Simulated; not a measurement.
# O6Ba2GdRu, r2SCAN: a self-consistent calculation at fixed positions

Program: an electronic-structure code (development build), plane waves with its own PAW datasets. The cell is a known structure type with other elements put in, then strained and with its atoms displaced. It was generated, and needn't be a real material.

## Input

Lengths are in Å, energies in eV and positions fractional. Keys for the starting density, mixing and convergence are left out.

```yaml
crystal:
  lattice:
    - [-0.021826, 4.266459, 4.198112]
    - [4.134309, 0.060235, 4.116051]
    - [4.14756, 4.197649, 0.046984]
  atoms:
    - { symbol: O, position: [0.739191, 0.272059, 0.249033] }
    - { symbol: O, position: [0.260402, 0.751819, 0.226755] }
    - { symbol: O, position: [0.242603, 0.711782, 0.754331] }
    - { symbol: O, position: [0.701172, 0.285055, 0.759173] }
    - { symbol: O, position: [0.258372, 0.254654, 0.74484] }
    - { symbol: O, position: [0.759838, 0.745651, 0.249236] }
    - { symbol: Ba, position: [0.246106, 0.220365, 0.266788] }
    - { symbol: Ba, position: [0.737499, 0.747997, 0.767504] }
    - { symbol: Gd, position: [0.992341, 0.007697, 0.001435] }
    - { symbol: Ru, position: [0.498767, 0.456074, 0.512235] }
kpoints:
  mp_grid: { grid: [4, 4, 4], shift: [0.5, 0.0, 0.0] }
magnetization:
  spin_polarized: false
scf:
  occupations: { method: fermi_dirac }
  lower_state_search: standard
hamiltonian:
  pseudopotentials: { kind: paw }
  xc: r2scan
basis:
  ecutwfc: 500
```

## Result

- Free energy: -30578.0712 eV per cell, -3057.8071 eV per atom (its zero depends on the PAW datasets)
- Energy extrapolated to zero smearing: -30577.9392 eV per cell
- Valence electrons: 90
- k-points at the start of the run: 32
- Spin: not polarised

Electrons near each atom are the smooth valence density's integral over a sphere (radii in Å: O 0.95, Ba 1.40, Gd 1.40, Ru 1.40). The spheres may overlap, only waves up to 11 Å⁻¹ are summed, and the values aren't ionic charges.

| Atom | Electrons |
|---|---|
| O 1 | 5.77 |
| O 2 | 5.68 |
| O 3 | 5.66 |
| O 4 | 5.71 |
| O 5 | 5.79 |
| O 6 | 5.68 |
| Ba 7 | 7.37 |
| Ba 8 | 7.38 |
| Gd 9 | 16.39 |
| Ru 10 | 15.76 |

Long-wave Fourier components of the smooth valence density, as its integral over the cell times exp(-iG·r), in electrons:

| h k l | d, Å | Re | Im |
|---|---|---|---|
| 1 0 0 | 4.872 | -1.04 | 0.29 |
| 1 1 1 | 4.838 | -0.77 | -2.82 |
| 0 0 1 | 4.766 | 2.62 | 0.84 |
| 0 1 0 | 4.746 | -0.59 | -3.76 |
| 1 0 1 | 4.200 | 24.7 | -1.34 |
| 0 1 1 | 4.152 | 24.3 | 0.70 |
| 1 1 0 | 4.132 | 24.0 | 3.46 |
| 2 1 1 | 2.992 | 17.4 | 3.82 |
| 1 -1 0 | 2.955 | 17.6 | -4.37 |
| 1 1 2 | 2.950 | 17.4 | -1.20 |
| 1 0 -1 | 2.941 | 16.7 | 3.15 |
| 1 2 1 | 2.917 | 16.3 | 3.12 |
| 0 1 -1 | 2.901 | 16.0 | 6.20 |
| 2 0 1 | 2.552 | 3.10 | 1.86 |

This state isn't known to be the ground state.
